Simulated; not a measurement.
# O4K2F2S2, a composed functional: a self-consistent calculation at fixed positions

Program: an electronic-structure code (development build), plane waves with its own PAW datasets. The cell is strained, with displaced atoms. It was generated, and needn't be a real material.

## Input

Lengths are in Å, energies in eV and positions fractional. Keys for the starting density, mixing and convergence are left out.

```yaml
crystal:
  lattice:
    - [6.768506, 0.088033, 0.045286]
    - [0.071608, 5.593145, -0.047513]
    - [-1.350226, -0.055162, 4.288601]
  atoms:
    - { symbol: O, position: [0.680966, 0.033463, 0.319657] }
    - { symbol: O, position: [0.309502, 0.530115, 0.683146] }
    - { symbol: O, position: [0.31039, 0.963961, 0.693695] }
    - { symbol: O, position: [0.694948, 0.474133, 0.313788] }
    - { symbol: K, position: [0.290215, 0.242814, 0.151775] }
    - { symbol: K, position: [0.704328, 0.74883, 0.82969] }
    - { symbol: F, position: [0.87992, 0.259156, 0.766491] }
    - { symbol: F, position: [0.129022, 0.748077, 0.217036] }
    - { symbol: S, position: [0.830357, 0.242861, 0.416383] }
    - { symbol: S, position: [0.165957, 0.773335, 0.568576] }
kpoints:
  mp_grid: { grid: [3, 3, 4], shift: [0.0, 0.0, 0.0] }
magnetization:
  spin_polarized: false
scf:
  occupations: { method: fermi_dirac }
  lower_state_search: "off"
hamiltonian:
  pseudopotentials: { kind: paw }
  xc: { exchange: slater, correlation: none }
basis:
  ecutwfc: 420
```

## Result

- Free energy: -8293.4126 eV per cell, -829.3413 eV per atom (its zero depends on the PAW datasets)
- Energy extrapolated to zero smearing: -8293.4126 eV per cell
- Valence electrons: 68
- k-points at the start of the run: 19
- Spin: not polarised

Electrons near each atom are the smooth valence density's integral over a sphere (radii in Å: O 0.95, K 1.40, F 0.96, S 1.32). The spheres may overlap, only waves up to 11 Å⁻¹ are summed, and the values aren't ionic charges.

| Atom | Electrons |
|---|---|
| O 1 | 5.77 |
| O 2 | 5.64 |
| O 3 | 5.89 |
| O 4 | 5.73 |
| K 5 | 7.84 |
| K 6 | 7.84 |
| F 7 | 6.85 |
| F 8 | 6.82 |
| S 9 | 8.15 |
| S 10 | 8.13 |

Long-wave Fourier components of the smooth valence density, as its integral over the cell times exp(-iG·r), in electrons:

| h k l | d, Å | Re | Im |
|---|---|---|---|
| 1 0 0 | 6.469 | 1.41 | -0.35 |
| 0 1 0 | 5.591 | 0.49 | 0.21 |
| 0 0 1 | 4.297 | -6.05 | 0.31 |
| 1 1 0 | 4.271 | 5.67 | -1.38 |
| 1 0 -1 | 4.191 | -2.55 | -1.23 |
| 1 -1 0 | 4.190 | -6.38 | -0.48 |
| 0 1 -1 | 3.436 | 4.25 | 0.13 |
| 1 1 -1 | 3.402 | -20.7 | 0.28 |
| 0 1 1 | 3.379 | -4.65 | -0.29 |
| 1 -1 -1 | 3.307 | 19.6 | -1.25 |
| 2 0 0 | 3.234 | -24.9 | -0.52 |
| 1 0 1 | 3.175 | 1.62 | -1.12 |
| 2 0 -1 | 3.050 | 17.8 | -0.41 |
| 2 1 0 | 2.824 | 16.6 | -1.29 |

This state isn't known to be the ground state.
